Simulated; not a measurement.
# LaB2Co2, a composed functional: a self-consistent calculation at fixed positions

Program: an electronic-structure code (development build), plane waves with its own PAW datasets. The cell is a known structure type with other elements put in, at an estimated volume. It was generated, and needn't be a real material.

## Input

Lengths are in Å, energies in eV and positions fractional. Keys for the starting density, mixing and convergence are left out.

```yaml
crystal:
  lattice:
    - [0.0, 3.73252174, 0.0]
    - [3.73252174, 0.0, 0.0]
    - [1.86626087, 1.86626087, -4.6819094]
  atoms:
    - { symbol: La, position: [0.0, 0.0, 0.0] }
    - { symbol: B, position: [0.38, 0.38, 0.24] }
    - { symbol: B, position: [0.62, 0.62, 0.76] }
    - { symbol: Co, position: [0.75, 0.25, 0.5] }
    - { symbol: Co, position: [0.25, 0.75, 0.5] }
kpoints:
  mp_grid: { grid: [5, 5, 4], shift: [0.5, 0.5, 0.0] }
magnetization:
  spin_polarized: false
scf:
  occupations: { method: fermi_dirac, width: 0.0377 }
  lower_state_search: "off"
hamiltonian:
  pseudopotentials: { kind: paw }
  xc:
    exchange: { pbe: { weight: 1.0, kappa: 1.235, mu: 0.2683 } }
    correlation: { pbe: { weight: 1.0, beta: 0.0412 } }
basis:
  ecutwfc: 420
```

## Result

- Free energy: -16952.1438 eV per cell, -3390.4288 eV per atom (its zero depends on the PAW datasets)
- Energy extrapolated to zero smearing: -16952.1376 eV per cell
- Valence electrons: 51
- k-points at the start of the run: 33
- Spin: not polarised

Electrons near each atom are the smooth valence density's integral over a sphere (radii in Å: La 1.40, B 1.15, Co 1.39). The spheres may overlap, only waves up to 11 Å⁻¹ are summed, and the values aren't ionic charges.

| Atom | Electrons |
|---|---|
| La 1 | 8.42 |
| B 2 | 2.72 |
| B 3 | 2.72 |
| Co 4 | 17.00 |
| Co 5 | 17.00 |

Long-wave Fourier components of the smooth valence density, as its integral over the cell times exp(-iG·r), in electrons:

| h k l | d, Å | Re | Im |
|---|---|---|---|
| 0 0 1 | 4.682 | -22.5 | 0.00 |
| 0 1 0 | 3.467 | 2.60 | 0.00 |
| 0 1 1 | 3.467 | 2.60 | 0.00 |
| 1 0 0 | 3.467 | 2.60 | 0.00 |
| 1 0 1 | 3.467 | 2.60 | 0.00 |
| 1 1 1 | 2.639 | -18.1 | 0.00 |
| 1 -1 0 | 2.639 | -18.1 | 0.00 |
| 0 1 2 | 2.394 | 3.62 | 0.00 |
| 0 1 -1 | 2.394 | 3.62 | 0.00 |
| 1 0 2 | 2.394 | 3.62 | 0.00 |
| 1 0 -1 | 2.394 | 3.62 | 0.00 |
| 0 0 2 | 2.341 | 22.2 | 0.00 |
| 1 1 0 | 2.299 | 23.7 | 0.00 |
| 1 1 2 | 2.299 | 23.7 | 0.00 |

This state isn't known to be the ground state.
